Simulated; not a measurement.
# Pr4Cu4S8, RPBE: a self-consistent calculation at fixed positions

Program: an electronic-structure code (development build), plane waves with its own PAW datasets. The cell is strained, with displaced atoms. It was generated, and needn't be a real material.

## Input

Lengths are in Å, energies in eV and positions fractional. Keys for the starting density, mixing and convergence are left out.

```yaml
crystal:
  lattice:
    - [6.693208, -0.002985, 0.073137]
    - [-0.003289, 7.550527, 0.116239]
    - [-0.983007, 0.109703, 6.677317]
  atoms:
    - { symbol: Pr, position: [0.777822, 0.062262, 0.130428] }
    - { symbol: Pr, position: [0.216169, 0.551563, 0.320618] }
    - { symbol: Pr, position: [0.17131, 0.932927, 0.813498] }
    - { symbol: Pr, position: [0.815114, 0.465815, 0.694229] }
    - { symbol: Cu, position: [0.406304, 0.134238, 0.408356] }
    - { symbol: Cu, position: [0.569444, 0.620427, 0.057694] }
    - { symbol: Cu, position: [0.582574, 0.847227, 0.553922] }
    - { symbol: Cu, position: [0.420185, 0.343884, 0.927185] }
    - { symbol: S, position: [0.410792, 0.617343, 0.730698] }
    - { symbol: S, position: [0.57039, 0.129458, 0.805162] }
    - { symbol: S, position: [0.591018, 0.371299, 0.285375] }
    - { symbol: S, position: [0.375871, 0.871575, 0.204961] }
    - { symbol: S, position: [0.074277, 0.22792, 0.500051] }
    - { symbol: S, position: [0.922718, 0.738755, 0.993968] }
    - { symbol: S, position: [0.926572, 0.733039, 0.49865] }
    - { symbol: S, position: [0.061666, 0.283924, 0.010353] }
kpoints:
  mp_grid: { grid: [3, 3, 3], shift: [0.0, 0.0, 0.5] }
magnetization:
  spin_polarized: false
scf:
  occupations: { method: gaussian, width: 0.099 }
  lower_state_search: "off"
hamiltonian:
  pseudopotentials: { kind: paw }
  xc: rpbe
basis:
  ecutwfc: 420
```

## Result

- Free energy: -61560.0659 eV per cell, -3847.5041 eV per atom (its zero depends on the PAW datasets)
- Energy extrapolated to zero smearing: -61559.8211 eV per cell
- Valence electrons: 176
- k-points at the start of the run: 14
- Spin: not polarised

Electrons near each atom are the smooth valence density's integral over a sphere (radii in Å: Pr 1.40, Cu 1.40, S 1.32). The spheres may overlap, only waves up to 11 Å⁻¹ are summed, and the values aren't ionic charges.

| Atom | Electrons |
|---|---|
| Pr 1 | 10.48 |
| Pr 2 | 10.38 |
| Pr 3 | 10.42 |
| Pr 4 | 10.43 |
| Cu 5 | 18.41 |
| Cu 6 | 18.52 |
| Cu 7 | 18.31 |
| Cu 8 | 18.67 |
| S 9 | 5.44 |
| S 10 | 5.54 |
| S 11 | 5.42 |
| S 12 | 5.39 |
| S 13 | 5.32 |
| S 14 | 5.42 |
| S 15 | 5.45 |
| S 16 | 5.38 |

Long-wave Fourier components of the smooth valence density, as its integral over the cell times exp(-iG·r), in electrons:

| h k l | d, Å | Re | Im |
|---|---|---|---|
| 0 1 0 | 7.548 | -3.41 | -0.06 |
| 0 0 1 | 6.685 | 5.47 | -0.03 |
| 1 0 0 | 6.633 | -47.1 | -2.56 |
| 0 1 1 | 5.085 | -24.4 | -7.66 |
| 1 0 -1 | 5.062 | 1.85 | -1.89 |
| 1 1 0 | 4.991 | -14.1 | 0.06 |
| 1 -1 0 | 4.973 | 16.2 | -3.96 |
| 0 1 -1 | 4.927 | -18.2 | -3.45 |
| 1 0 1 | 4.420 | -6.01 | 7.93 |
| 1 -1 -1 | 4.246 | 18.4 | -4.98 |
| 1 1 -1 | 4.163 | 27.2 | 4.58 |
| 1 1 1 | 3.853 | 45.1 | 7.46 |
| 1 -1 1 | 3.776 | 37.6 | 1.61 |
| 0 2 0 | 3.774 | -4.16 | -3.93 |

This state isn't known to be the ground state.
